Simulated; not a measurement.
# Pb2V2O6, PBE +U: a self-consistent calculation at fixed positions

Program: an electronic-structure code (development build), plane waves with its own PAW datasets. The cell matches entry 4004041 of the Crystallography Open Database, at 0.996 times its volume per atom.

## Input

Lengths are in Å, energies in eV and positions fractional. Keys for the starting density, mixing and convergence are left out.

```yaml
crystal:
  lattice:
    - [3.7986029, 0.0, 0.0]
    - [0.0, 7.59720579, 0.0]
    - [0.0, 0.0, 4.64415956]
  atoms:
    - { symbol: Pb, position: [0.0, 0.0, 0.0] }
    - { symbol: Pb, position: [0.0, 0.5, 0.0] }
    - { symbol: V, position: [0.5, 0.25, 0.5677], spin: 2.0 }
    - { symbol: V, position: [0.5, 0.75, 0.5677], spin: -2.0 }
    - { symbol: O, position: [0.5, 0.25, 0.2087] }
    - { symbol: O, position: [0.5, 0.75, 0.2087] }
    - { symbol: O, position: [0.5, 0.0, 0.6919] }
    - { symbol: O, position: [0.5, 0.5, 0.6919] }
    - { symbol: O, position: [0.0, 0.25, 0.6919] }
    - { symbol: O, position: [0.0, 0.75, 0.6919] }
kpoints:
  mp_grid: { grid: [5, 3, 4], shift: [0.0, 0.5, 0.0] }
magnetization:
  spin_polarized: true
scf:
  occupations: { method: fermi_dirac }
hamiltonian:
  pseudopotentials: { kind: paw }
  xc: pbe
  hubbard:
    projectors: all-electron-ortho-atomic
    sites: [{ species: V, l: d, u: 7.24, j: 0.43 }]
basis:
  ecutwfc: 420
```

## Result

- Free energy: -33035.0424 eV per cell, -3303.5042 eV per atom (its zero depends on the PAW datasets)
- Energy extrapolated to zero smearing: -33035.0423 eV per cell
- Valence electrons: 90
- k-points at the start of the run: 18
- Spin: collinear
- Total spin moment of the cell: about 0.0 μB

Electrons near each atom are the smooth valence density's integral over a sphere (radii in Å: Pb 1.40, V 1.40, O 0.95). The spheres may overlap, only waves up to 11 Å⁻¹ are summed, and the values aren't ionic charges. The spin moments are the program's own, from other spheres that don't overlap.

| Atom | Electrons | Spin moment, μB |
|---|---|---|
| Pb 1 | 11.95 | 0.00 |
| Pb 2 | 11.95 | 0.00 |
| V 3 | 13.30 | 0.76 |
| V 4 | 13.30 | -0.76 |
| O 5 | 5.72 | -0.09 |
| O 6 | 5.72 | 0.09 |
| O 7 | 5.74 | 0.00 |
| O 8 | 5.74 | 0.00 |
| O 9 | 5.74 | -0.01 |
| O 10 | 5.74 | 0.01 |

Long-wave Fourier components of the smooth valence density, as its integral over the cell times exp(-iG·r), in electrons:

| h k l | d, Å | Re | Im |
|---|---|---|---|
| 0 0 1 | 4.644 | -3.07 | 18.1 |
| 1 0 0 | 3.799 | -10.4 | 0.00 |
| 0 2 0 | 3.799 | -10.4 | 0.00 |
| 1 0 1 | 2.940 | 27.1 | 1.92 |
| 1 0 -1 | 2.940 | 27.1 | -1.92 |
| 0 2 1 | 2.940 | 27.1 | 1.92 |
| 0 2 -1 | 2.940 | 27.1 | -1.92 |
| 1 2 0 | 2.686 | 19.7 | 0.00 |
| 1 -2 0 | 2.686 | 19.7 | 0.00 |
| 1 2 1 | 2.325 | 5.93 | -15.4 |
| 1 2 -1 | 2.325 | 5.93 | 15.4 |
| 1 -2 1 | 2.325 | 5.93 | -15.4 |
| 1 -2 -1 | 2.325 | 5.93 | 15.4 |
| 0 0 2 | 2.322 | 2.43 | -23.6 |

This state isn't known to be the ground state.
